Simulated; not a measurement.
# GeAu2Pr, PBE: a self-consistent calculation at fixed positions

Program: an electronic-structure code (development build), plane waves with its own PAW datasets. The cell is a known structure type with other elements put in, then strained and with its atoms displaced. It was generated, and needn't be a real material.

## Input

Lengths are in Å, energies in eV and positions fractional. Keys for the starting density, mixing and convergence are left out.

```yaml
crystal:
  lattice:
    - [0.003084, 3.502584, 3.599267]
    - [3.602927, 0.018207, 3.584144]
    - [3.54806, 3.432594, 0.073073]
  atoms:
    - { symbol: Ge, position: [0.01466, 0.018055, 0.983652] }
    - { symbol: Au, position: [0.258664, 0.246003, 0.243584] }
    - { symbol: Au, position: [0.761455, 0.737389, 0.733677] }
    - { symbol: Pr, position: [0.50457, 0.519066, 0.476354] }
kpoints:
  mp_grid: { grid: [5, 5, 5], shift: [0.0, 0.5, 0.0] }
magnetization:
  spin_polarized: false
scf:
  occupations: { method: fermi_dirac }
  lower_state_search: "off"
hamiltonian:
  pseudopotentials: { kind: paw }
  xc: pbe
basis:
  ecutwfc: 420
```

## Result

- Free energy: -37529.8497 eV per cell, -9382.4624 eV per atom (its zero depends on the PAW datasets)
- Energy extrapolated to zero smearing: -37529.6404 eV per cell
- Valence electrons: 65
- k-points at the start of the run: 63
- Spin: not polarised

Electrons near each atom are the smooth valence density's integral over a sphere (radii in Å: Ge 1.40, Au 1.40, Pr 1.40). The spheres may overlap, only waves up to 11 Å⁻¹ are summed, and the values aren't ionic charges.

| Atom | Electrons |
|---|---|
| Ge 1 | 12.64 |
| Au 2 | 17.86 |
| Au 3 | 17.85 |
| Pr 4 | 10.42 |

Long-wave Fourier components of the smooth valence density, as its integral over the cell times exp(-iG·r), in electrons:

| h k l | d, Å | Re | Im |
|---|---|---|---|
| 1 1 1 | 4.109 | 4.61 | -1.06 |
| 1 0 0 | 4.106 | 3.45 | -0.82 |
| 0 1 0 | 4.080 | 2.47 | -0.35 |
| 0 0 1 | 3.998 | 2.47 | -0.08 |
| 0 1 1 | 3.573 | -9.10 | -3.22 |
| 1 1 0 | 3.554 | -9.60 | -2.88 |
| 1 0 1 | 3.457 | -9.24 | 0.71 |
| 1 2 1 | 2.541 | 32.3 | -0.13 |
| 2 1 1 | 2.510 | 32.0 | -1.83 |
| 1 -1 0 | 2.504 | 32.0 | -1.69 |
| 1 0 -1 | 2.499 | 31.6 | -4.98 |
| 1 1 2 | 2.466 | 31.3 | 3.09 |
| 0 1 -1 | 2.447 | 30.9 | -3.20 |
| 0 2 1 | 2.161 | 6.02 | -0.43 |

This state isn't known to be the ground state.
